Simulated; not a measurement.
# Be4O12B4, BLYP: a self-consistent calculation at fixed positions

Program: an electronic-structure code (development build), plane waves with its own PAW datasets. The cell is a crystal's, with a point defect. It was generated, and needn't be a real material.

## Input

Lengths are in Å, energies in eV and positions fractional. Keys for the starting density, mixing and convergence are left out.

```yaml
crystal:
  lattice:
    - [4.252989, 2.484388, -4.384646]
    - [-2.093438, 3.67047, 0.000638]
    - [2.048014, 1.198027, 4.284177]
  atoms:
    - { symbol: Be, position: [0.986358, 0.003226, 0.994428] }
    - { symbol: Be, position: [0.502044, 0.51799, 0.496861] }
    - { symbol: Be, position: [0.003164, 0.485332, 0.497347] }
    - { symbol: Be, position: [0.497558, 0.002325, 0.995662] }
    - { symbol: O, position: [0.258175, 0.490614, 0.998749] }
    - { symbol: B, position: [0.761881, 0.001163, 0.482526] }
    - { symbol: B, position: [0.248325, 0.011666, 0.503488] }
    - { symbol: B, position: [0.75182, 0.471403, 0.999557] }
    - { symbol: O, position: [0.394457, 0.656957, 0.135752] }
    - { symbol: O, position: [0.91528, 0.139546, 0.650342] }
    - { symbol: B, position: [0.090528, 0.67629, 0.846452] }
    - { symbol: O, position: [0.613044, 0.140889, 0.355902] }
    - { symbol: O, position: [0.255543, 0.192669, 0.010335] }
    - { symbol: O, position: [0.745384, 0.722057, 0.491786] }
    - { symbol: O, position: [0.087975, 0.872066, 0.347432] }
    - { symbol: O, position: [0.592368, 0.336723, 0.856233] }
    - { symbol: O, position: [0.404863, 0.852992, 0.665292] }
    - { symbol: O, position: [0.917882, 0.341905, 0.144025] }
    - { symbol: O, position: [0.259097, 0.286893, 0.495659] }
    - { symbol: O, position: [0.749519, 0.802141, 0.994271] }
kpoints:
  mp_grid: { grid: [3, 4, 4], shift: [0.5, 0.5, 0.0] }
magnetization:
  spin_polarized: false
scf:
  occupations: { method: fermi_dirac }
  lower_state_search: "off"
hamiltonian:
  pseudopotentials: { kind: paw }
  xc: blyp
total_charge: 1
basis:
  ecutwfc: 420
```

## Result

- Free energy: -7827.4475 eV per cell, -391.3724 eV per atom (its zero depends on the PAW datasets)
- Energy extrapolated to zero smearing: -7827.2741 eV per cell
- Valence electrons: 91
- k-points at the start of the run: 24
- Spin: not polarised

Electrons near each atom are the smooth valence density's integral over a sphere (radii in Å: Be 1.31, O 0.95, B 1.15). The spheres may overlap, only waves up to 11 Å⁻¹ are summed, and the values aren't ionic charges.

| Atom | Electrons |
|---|---|
| Be 1 | 3.69 |
| Be 2 | 2.77 |
| Be 3 | 2.86 |
| Be 4 | 3.52 |
| O 5 | 6.64 |
| B 6 | 7.63 |
| B 7 | 7.00 |
| B 8 | 6.21 |
| O 9 | 6.16 |
| O 10 | 5.95 |
| B 11 | 3.27 |
| O 12 | 6.07 |
| O 13 | 6.05 |
| O 14 | 6.03 |
| O 15 | 5.91 |
| O 16 | 5.99 |
| O 17 | 5.93 |
| O 18 | 6.00 |
| O 19 | 6.10 |
| O 20 | 5.82 |

Long-wave Fourier components of the smooth valence density, as its integral over the cell times exp(-iG·r), in electrons:

| h k l | d, Å | Re | Im |
|---|---|---|---|
| 1 0 0 | 6.433 | -2.20 | -1.24 |
| 0 0 1 | 4.777 | 1.83 | -2.55 |
| 1 0 -1 | 4.316 | -1.24 | 0.73 |
| 0 1 0 | 4.225 | 2.74 | -3.62 |
| 1 1 0 | 3.546 | -0.40 | 0.28 |
| 1 -1 0 | 3.517 | 5.19 | 4.99 |
| 1 0 1 | 3.486 | -3.24 | -5.62 |
| 2 0 0 | 3.216 | -11.6 | 3.67 |
| 0 1 1 | 3.176 | -11.6 | -0.19 |
| 0 1 -1 | 3.154 | -13.8 | -2.65 |
| 1 -1 -1 | 3.020 | 0.06 | 1.39 |
| 1 1 -1 | 3.019 | -1.49 | 0.12 |
| 2 0 -1 | 2.990 | 0.59 | 2.16 |
| 1 1 1 | 2.703 | 2.99 | 0.93 |

This state isn't known to be the ground state.
